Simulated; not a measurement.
# Pb4B2F2Cl2, PBE: a self-consistent calculation at fixed positions

Program: an electronic-structure code (development build), plane waves with its own PAW datasets. The cell is a known structure type with other elements put in, at an estimated volume. It was generated, and needn't be a real material.

## Input

Lengths are in Å, energies in eV and positions fractional. Keys for the starting density, mixing and convergence are left out.

```yaml
crystal:
  lattice:
    - [-5.758757, 0.0, 0.0]
    - [0.0, -5.763587, 0.0]
    - [0.0, 2.881794, 6.31067]
  atoms:
    - { symbol: Pb, position: [0.77954, 0.89651, 0.29302] }
    - { symbol: Pb, position: [0.22046, 0.39651, 0.29302] }
    - { symbol: Pb, position: [0.77954, 0.60349, 0.70698] }
    - { symbol: Pb, position: [0.22046, 0.10349, 0.70698] }
    - { symbol: B, position: [0.0, 0.25, 0.5] }
    - { symbol: B, position: [0.0, 0.75, 0.5] }
    - { symbol: F, position: [0.5, 0.25, 0.5] }
    - { symbol: F, position: [0.5, 0.75, 0.5] }
    - { symbol: Cl, position: [0.7773, 0.25, 0.0] }
    - { symbol: Cl, position: [0.2227, 0.75, 0.0] }
kpoints:
  mp_grid: { grid: [3, 4, 3], shift: [0.0, 0.0, 0.0] }
magnetization:
  spin_polarized: false
scf:
  occupations: { method: fermi_dirac }
  lower_state_search: "off"
hamiltonian:
  pseudopotentials: { kind: paw }
  xc: pbe
basis:
  ecutwfc: 420
```

## Result

- Free energy: -51709.6836 eV per cell, -5170.9684 eV per atom (its zero depends on the PAW datasets)
- Energy extrapolated to zero smearing: -51709.6004 eV per cell
- Valence electrons: 90
- k-points at the start of the run: 14
- Spin: not polarised

Electrons near each atom are the smooth valence density's integral over a sphere (radii in Å: Pb 1.40, B 1.15, F 0.96, Cl 1.28). The spheres may overlap, only waves up to 11 Å⁻¹ are summed, and the values aren't ionic charges.

| Atom | Electrons |
|---|---|
| Pb 1 | 11.99 |
| Pb 2 | 11.99 |
| Pb 3 | 11.99 |
| Pb 4 | 11.99 |
| B 5 | 2.71 |
| B 6 | 2.71 |
| F 7 | 6.67 |
| F 8 | 6.67 |
| Cl 9 | 6.16 |
| Cl 10 | 6.16 |

Long-wave Fourier components of the smooth valence density, as its integral over the cell times exp(-iG·r), in electrons:

| h k l | d, Å | Re | Im |
|---|---|---|---|
| 0 0 1 | 6.311 | -18.8 | 0.00 |
| 1 0 0 | 5.759 | 2.19 | 0.00 |
| 1 0 1 | 4.254 | 8.03 | 0.00 |
| 1 0 -1 | 4.254 | 8.03 | 0.00 |
| 1 1 0 | 3.877 | -12.7 | 0.00 |
| 1 1 -1 | 3.877 | -12.7 | 0.00 |
| 1 -1 0 | 3.877 | 12.7 | 0.00 |
| 1 -1 1 | 3.877 | 12.7 | 0.00 |
| 0 0 2 | 3.155 | -5.17 | 0.00 |
| 1 1 1 | 2.927 | 33.2 | 0.00 |
| 1 1 -2 | 2.927 | 33.2 | 0.00 |
| 1 -1 2 | 2.927 | -33.2 | 0.00 |
| 1 -1 -1 | 2.927 | -33.2 | 0.00 |
| 0 2 -1 | 2.882 | -21.7 | 0.00 |

This state isn't known to be the ground state.
